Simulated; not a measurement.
# Cl6Rb2V2, PBE: a self-consistent calculation at fixed positions

Program: an electronic-structure code (development build), plane waves with its own PAW datasets. The cell is a known structure type with other elements put in, then strained and with its atoms displaced. It was generated, and needn't be a real material.

## Input

Lengths are in Å, energies in eV and positions fractional. Keys for the starting density, mixing and convergence are left out.

```yaml
crystal:
  lattice:
    - [3.511993, 6.077943, 0.039085]
    - [-3.506684, 6.074878, -0.003291]
    - [0.035352, 0.017241, 5.849085]
  atoms:
    - { symbol: Cl, position: [0.092858, 0.230851, 0.225184] }
    - { symbol: Cl, position: [0.830327, 0.378015, 0.769133] }
    - { symbol: Cl, position: [0.642993, 0.176534, 0.316181] }
    - { symbol: Cl, position: [0.856688, 0.860674, 0.766265] }
    - { symbol: Cl, position: [0.141461, 0.696852, 0.283757] }
    - { symbol: Cl, position: [0.287289, 0.853395, 0.76973] }
    - { symbol: Rb, position: [0.652477, 0.676765, 0.212172] }
    - { symbol: Rb, position: [0.301093, 0.365951, 0.760671] }
    - { symbol: V, position: [0.026729, 0.975321, 0.994793] }
    - { symbol: V, position: [0.964518, 0.027589, 0.413376] }
kpoints:
  mp_grid: { grid: [3, 3, 3], shift: [0.5, 0.0, 0.0] }
magnetization:
  spin_polarized: false
scf:
  occupations: { method: cold, width: 0.0114 }
  lower_state_search: "off"
hamiltonian:
  pseudopotentials: { kind: paw }
  xc: pbe
basis:
  ecutwfc: 420
```

## Result

- Free energy: -18847.4690 eV per cell, -1884.7469 eV per atom (its zero depends on the PAW datasets)
- Energy extrapolated to zero smearing: -18847.4690 eV per cell
- Valence electrons: 86
- k-points at the start of the run: 14
- Spin: not polarised

Electrons near each atom are the smooth valence density's integral over a sphere (radii in Å: Cl 1.28, Rb 1.40, V 1.40). The spheres may overlap, only waves up to 11 Å⁻¹ are summed, and the values aren't ionic charges.

| Atom | Electrons |
|---|---|
| Cl 1 | 6.32 |
| Cl 2 | 6.21 |
| Cl 3 | 6.41 |
| Cl 4 | 6.33 |
| Cl 5 | 6.40 |
| Cl 6 | 6.42 |
| Rb 7 | 7.45 |
| Rb 8 | 7.45 |
| V 9 | 12.68 |
| V 10 | 12.77 |

Long-wave Fourier components of the smooth valence density, as its integral over the cell times exp(-iG·r), in electrons:

| h k l | d, Å | Re | Im |
|---|---|---|---|
| 1 0 0 | 6.080 | 26.3 | 0.59 |
| 1 1 0 | 6.076 | 23.0 | 0.85 |
| 0 1 0 | 6.075 | 19.0 | 0.36 |
| 0 0 1 | 5.849 | 3.13 | -4.68 |
| 1 0 1 | 4.244 | 7.37 | -7.19 |
| 0 1 -1 | 4.229 | 0.71 | 9.34 |
| 1 1 1 | 4.226 | -2.70 | -9.51 |
| 1 1 -1 | 4.202 | 1.41 | -1.38 |
| 0 1 1 | 4.198 | 0.20 | -0.24 |
| 1 0 -1 | 4.187 | -2.55 | -0.26 |
| 2 1 0 | 3.510 | 20.7 | -1.20 |
| 1 -1 0 | 3.509 | 17.6 | 1.26 |
| 1 2 0 | 3.507 | 21.0 | 5.94 |
| 2 0 0 | 3.040 | 4.77 | -2.82 |

This state isn't known to be the ground state.
